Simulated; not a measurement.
# RbZn4Sb3, LDA: a self-consistent calculation at fixed positions

Program: an electronic-structure code (development build), plane waves with its own PAW datasets. The cell is a known structure type with other elements put in, then strained and with its atoms displaced. It was generated, and needn't be a real material.

## Input

Lengths are in Å, energies in eV and positions fractional. Keys for the starting density, mixing and convergence are left out.

```yaml
crystal:
  lattice:
    - [4.295288, 0.021064, -0.062953]
    - [0.021064, 4.390879, 0.016392]
    - [-0.156274, 0.040691, 10.847108]
  atoms:
    - { symbol: Rb, position: [0.982596, 0.998263, 0.507208] }
    - { symbol: Zn, position: [0.029929, 0.495486, 0.160479] }
    - { symbol: Zn, position: [0.492878, 0.017343, 0.166023] }
    - { symbol: Zn, position: [0.015946, 0.518911, 0.842306] }
    - { symbol: Zn, position: [0.499921, 0.00679, 0.851655] }
    - { symbol: Sb, position: [0.51791, 0.497381, 0.300696] }
    - { symbol: Sb, position: [0.502096, 0.491023, 0.71947] }
    - { symbol: Sb, position: [0.976554, 0.99156, 0.995627] }
kpoints:
  mp_grid: { grid: [4, 4, 2], shift: [0.0, 0.0, 0.5] }
magnetization:
  spin_polarized: false
scf:
  occupations: { method: fermi_dirac }
  lower_state_search: "off"
hamiltonian:
  pseudopotentials: { kind: paw }
  xc: lda
basis:
  ecutwfc: 420
```

## Result

- Free energy: -35163.7503 eV per cell, -4395.4688 eV per atom (its zero depends on the PAW datasets)
- Energy extrapolated to zero smearing: -35163.7249 eV per cell
- Valence electrons: 102
- k-points at the start of the run: 16
- Spin: not polarised

Electrons near each atom are the smooth valence density's integral over a sphere (radii in Å: Rb 1.40, Zn 1.40, Sb 1.40). The spheres may overlap, only waves up to 11 Å⁻¹ are summed, and the values aren't ionic charges.

| Atom | Electrons |
|---|---|
| Rb 1 | 7.45 |
| Zn 2 | 11.25 |
| Zn 3 | 11.24 |
| Zn 4 | 11.39 |
| Zn 5 | 11.38 |
| Sb 6 | 13.28 |
| Sb 7 | 13.35 |
| Sb 8 | 13.28 |

Long-wave Fourier components of the smooth valence density, as its integral over the cell times exp(-iG·r), in electrons:

| h k l | d, Å | Re | Im |
|---|---|---|---|
| 0 0 1 | 10.843 | 24.1 | 0.41 |
| 0 0 2 | 5.422 | -19.5 | 3.90 |
| 0 1 0 | 4.391 | -5.64 | -0.78 |
| 1 0 0 | 4.294 | -5.90 | 0.46 |
| 0 1 1 | 4.081 | 9.79 | 0.23 |
| 0 1 -1 | 4.059 | 12.4 | 0.60 |
| 1 0 -1 | 4.033 | 10.6 | -1.82 |
| 1 0 1 | 3.953 | 10.3 | -0.40 |
| 0 0 3 | 3.615 | -17.1 | 2.37 |
| 0 1 2 | 3.425 | 30.3 | 0.19 |
| 1 0 -2 | 3.415 | 32.8 | 4.83 |
| 0 1 -2 | 3.399 | 33.7 | 2.79 |
| 1 0 2 | 3.319 | 28.7 | -0.34 |
| 1 1 0 | 3.085 | -2.42 | 6.01 |

This state isn't known to be the ground state.
